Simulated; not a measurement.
# K2F6RuNa, a composed functional: a self-consistent calculation at fixed positions

Program: an electronic-structure code (development build), plane waves with its own PAW datasets. The cell is a known structure type with other elements put in, at an estimated volume. It was generated, and needn't be a real material.

## Input

Lengths are in Å, energies in eV and positions fractional. Keys for the starting density, mixing and convergence are left out.

```yaml
crystal:
  lattice:
    - [0.0, 4.234387, 4.234387]
    - [4.234387, 0.0, 4.234387]
    - [4.234387, 4.234387, 0.0]
  atoms:
    - { symbol: K, position: [0.25, 0.25, 0.25] }
    - { symbol: K, position: [0.75, 0.75, 0.75] }
    - { symbol: F, position: [0.762, 0.238, 0.238] }
    - { symbol: F, position: [0.238, 0.762, 0.238] }
    - { symbol: F, position: [0.238, 0.762, 0.762] }
    - { symbol: F, position: [0.762, 0.238, 0.762] }
    - { symbol: F, position: [0.238, 0.238, 0.762] }
    - { symbol: F, position: [0.762, 0.762, 0.238] }
    - { symbol: Ru, position: [0.0, 0.0, 0.0] }
    - { symbol: Na, position: [0.5, 0.5, 0.5] }
kpoints:
  mp_grid: { grid: [2, 2, 2], shift: [0, 0, 0] }
magnetization:
  spin_polarized: false
scf:
  occupations: { method: fermi_dirac, width: 0.1145 }
hamiltonian:
  pseudopotentials: { kind: paw }
  xc: { preset: r2scan0, exx: 0.371 }
basis:
  ecutwfc: 500
```

## Result

The hybrid ran on the mesh above. Its free energy and density were then corrected to a 4×4×4 mesh, by adding the change that an r2SCAN run showed between the two meshes.

- Free energy: -15324.0157 eV per cell, -1532.4016 eV per atom (its zero depends on the PAW datasets)
- Valence electrons: 85
- k-points at the start of the run: 3
- Spin: not polarised

Electrons near each atom are the smooth valence density's integral over a sphere (radii in Å: K 1.40, F 0.96, Ru 1.40, Na 1.40). The spheres may overlap, only waves up to 11 Å⁻¹ are summed, and the values aren't ionic charges.

| Atom | Electrons |
|---|---|
| K 1 | 7.78 |
| K 2 | 7.78 |
| F 3 | 6.77 |
| F 4 | 6.77 |
| F 5 | 6.77 |
| F 6 | 6.77 |
| F 7 | 6.77 |
| F 8 | 6.77 |
| Ru 9 | 15.21 |
| Na 10 | 8.52 |

Long-wave Fourier components of the smooth valence density, as its integral over the cell times exp(-iG·r), in electrons:

| h k l | d, Å | Re | Im |
|---|---|---|---|
| 0 0 1 | 4.889 | 7.85 | 0.00 |
| 0 1 0 | 4.889 | 7.85 | 0.00 |
| 1 0 0 | 4.889 | 7.85 | 0.00 |
| 1 1 1 | 4.889 | 7.85 | 0.00 |
| 0 1 1 | 4.234 | 19.3 | 0.00 |
| 1 0 1 | 4.234 | 19.3 | 0.00 |
| 1 1 0 | 4.234 | 19.3 | 0.00 |
| 0 1 -1 | 2.994 | 15.3 | 0.00 |
| 1 0 -1 | 2.994 | 15.3 | 0.00 |
| 1 1 2 | 2.994 | 15.3 | 0.00 |
| 1 2 1 | 2.994 | 15.3 | 0.00 |
| 1 -1 0 | 2.994 | 15.3 | 0.00 |
| 2 1 1 | 2.994 | 15.3 | 0.00 |
| 0 1 2 | 2.553 | 1.13 | 0.00 |

This state isn't known to be the ground state.
